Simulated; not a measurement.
# Ni2O4Ag4, r2SCAN +U: a self-consistent calculation at fixed positions

Program: an electronic-structure code (development build), plane waves with its own PAW datasets. The cell matches entry 1509682 of the Crystallography Open Database, at 0.966 times its volume per atom.

## Input

Lengths are in Å, energies in eV and positions fractional. Keys for the starting density, mixing and convergence are left out.

```yaml
crystal:
  lattice:
    - [4.99166728, 2.8819147, 0.0]
    - [2.49583364, -1.44095735, 0.0]
    - [1.66389568, 0.0, -7.9396755]
  atoms:
    - { symbol: Ni, position: [0.0, 0.0, 0.0] }
    - { symbol: Ni, position: [0.5, 0.0, 0.0] }
    - { symbol: O, position: [0.1947, 0.3894, 0.8733] }
    - { symbol: O, position: [0.6947, 0.3894, 0.8733] }
    - { symbol: O, position: [0.3053, 0.6106, 0.1267] }
    - { symbol: O, position: [0.8053, 0.6106, 0.1267] }
    - { symbol: Ag, position: [0.39555, 0.7911, 0.64113] }
    - { symbol: Ag, position: [0.89555, 0.7911, 0.64113] }
    - { symbol: Ag, position: [0.10445, 0.2089, 0.35887] }
    - { symbol: Ag, position: [0.60445, 0.2089, 0.35887] }
kpoints:
  mp_grid: { grid: [4, 7, 3], shift: [0.5, 0.0, 0.0] }
magnetization:
  spin_polarized: true
scf:
  occupations: { method: fermi_dirac }
hamiltonian:
  pseudopotentials: { kind: paw }
  xc: r2scan
  hubbard:
    projectors: atomic
    sites: [{ species: Ni, l: d, u: 6.88, j: 0.83 }]
basis:
  ecutwfc: 500
```

## Result

- Free energy: -44372.8444 eV per cell, -4437.2844 eV per atom (its zero depends on the PAW datasets)
- Energy extrapolated to zero smearing: -44372.7977 eV per cell
- Valence electrons: 136
- k-points at the start of the run: 42
- Spin: collinear
- Total spin moment of the cell: about 2.4 μB

Electrons near each atom are the smooth valence density's integral over a sphere (radii in Å: Ni 1.38, O 0.95, Ag 1.40). The spheres may overlap, only waves up to 11 Å⁻¹ are summed, and the values aren't ionic charges. The spin moments are the program's own, from other spheres that don't overlap.

| Atom | Electrons | Spin moment, μB |
|---|---|---|
| Ni 1 | 18.46 | 1.47 |
| Ni 2 | 18.46 | 1.47 |
| O 3 | 5.72 | -0.19 |
| O 4 | 5.72 | -0.19 |
| O 5 | 5.72 | -0.19 |
| O 6 | 5.72 | -0.19 |
| Ag 7 | 18.08 | -0.01 |
| Ag 8 | 18.08 | -0.01 |
| Ag 9 | 18.08 | -0.01 |
| Ag 10 | 18.08 | -0.01 |

Long-wave Fourier components of the smooth valence density, as the integral over the cell of the density times exp(-iG·r), in electrons:

| h k l | d, Å | Re | Im |
|---|---|---|---|
| 0 0 1 | 7.940 | 5.42 | 0.00 |
| 0 0 2 | 3.970 | 17.8 | 0.00 |
| 0 0 3 | 2.647 | 53.6 | 0.00 |
| 2 1 1 | 2.482 | 22.7 | 0.00 |
| 0 1 0 | 2.482 | 23.5 | 0.00 |
| 2 0 0 | 2.482 | 23.5 | 0.00 |
| 2 1 0 | 2.443 | -10.1 | 0.00 |
| 0 1 1 | 2.443 | -15.8 | 0.00 |
| 2 0 1 | 2.443 | -15.8 | 0.00 |
| 2 1 2 | 2.302 | 35.3 | 0.00 |
| 0 1 -1 | 2.302 | 32.3 | 0.00 |
| 2 0 -1 | 2.302 | 32.3 | 0.00 |
| 2 1 -1 | 2.211 | 69.5 | 0.00 |
| 0 1 2 | 2.211 | 65.8 | 0.00 |

This state isn't known to be the ground state.
